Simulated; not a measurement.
# NaCd4As3, LDA: a self-consistent calculation at fixed positions

Program: an electronic-structure code (development build), plane waves with its own PAW datasets. The cell is strained, with displaced atoms. It was generated, and needn't be a real material.

## Input

Lengths are in Å, energies in eV and positions fractional. Keys for the starting density, mixing and convergence are left out.

```yaml
crystal:
  lattice:
    - [2.442681, 4.13924, 0.006177]
    - [-2.10807, 3.946052, 0.030713]
    - [-0.173376, -2.641418, 11.4354]
  atoms:
    - { symbol: Na, position: [0.499926, 0.522222, 0.496006] }
    - { symbol: Cd, position: [0.101974, 0.06108, 0.288275] }
    - { symbol: Cd, position: [0.885078, 0.893485, 0.71384] }
    - { symbol: Cd, position: [0.304518, 0.279146, 0.891595] }
    - { symbol: Cd, position: [0.713065, 0.739147, 0.095873] }
    - { symbol: As, position: [0.239537, 0.21922, 0.665579] }
    - { symbol: As, position: [0.776467, 0.802235, 0.340711] }
    - { symbol: As, position: [0.996402, 0.992791, 0.009123] }
kpoints:
  mp_grid: { grid: [5, 5, 2], shift: [0.5, 0.5, 0.0] }
magnetization:
  spin_polarized: false
scf:
  occupations: { method: fermi_dirac }
  lower_state_search: "off"
hamiltonian:
  pseudopotentials: { kind: paw }
  xc: lda
basis:
  ecutwfc: 420
```

## Result

- Free energy: -48259.6219 eV per cell, -6032.4527 eV per atom (its zero depends on the PAW datasets)
- Energy extrapolated to zero smearing: -48259.6097 eV per cell
- Valence electrons: 134
- k-points at the start of the run: 26
- Spin: not polarised

Electrons near each atom are the smooth valence density's integral over a sphere (radii in Å: Na 1.40, Cd 1.40, As 1.40). The spheres may overlap, only waves up to 11 Å⁻¹ are summed, and the values aren't ionic charges.

| Atom | Electrons |
|---|---|
| Na 1 | 8.21 |
| Cd 2 | 18.71 |
| Cd 3 | 18.72 |
| Cd 4 | 18.67 |
| Cd 5 | 18.69 |
| As 6 | 14.05 |
| As 7 | 13.98 |
| As 8 | 13.94 |

Long-wave Fourier components of the smooth valence density, as its integral over the cell times exp(-iG·r), in electrons:

| h k l | d, Å | Re | Im |
|---|---|---|---|
| 0 0 1 | 11.447 | 12.6 | 0.51 |
| 0 0 2 | 5.723 | -12.4 | 0.59 |
| 1 0 0 | 4.073 | 22.9 | 1.63 |
| 1 1 -1 | 4.000 | 18.8 | 9.52 |
| 1 0 -1 | 3.997 | -13.9 | 4.45 |
| 1 1 0 | 3.934 | -20.3 | 7.61 |
| 0 0 3 | 3.816 | 36.4 | -5.55 |
| 0 1 0 | 3.803 | 32.7 | 5.12 |
| 0 1 -1 | 3.718 | -15.8 | 4.38 |
| 1 0 1 | 3.696 | 22.9 | -2.43 |
| 1 1 -2 | 3.635 | 16.9 | -5.65 |
| 1 0 -2 | 3.532 | -35.7 | 4.08 |
| 0 1 1 | 3.509 | 27.6 | -5.26 |
| 1 1 1 | 3.492 | -35.7 | -4.52 |

This state isn't known to be the ground state.
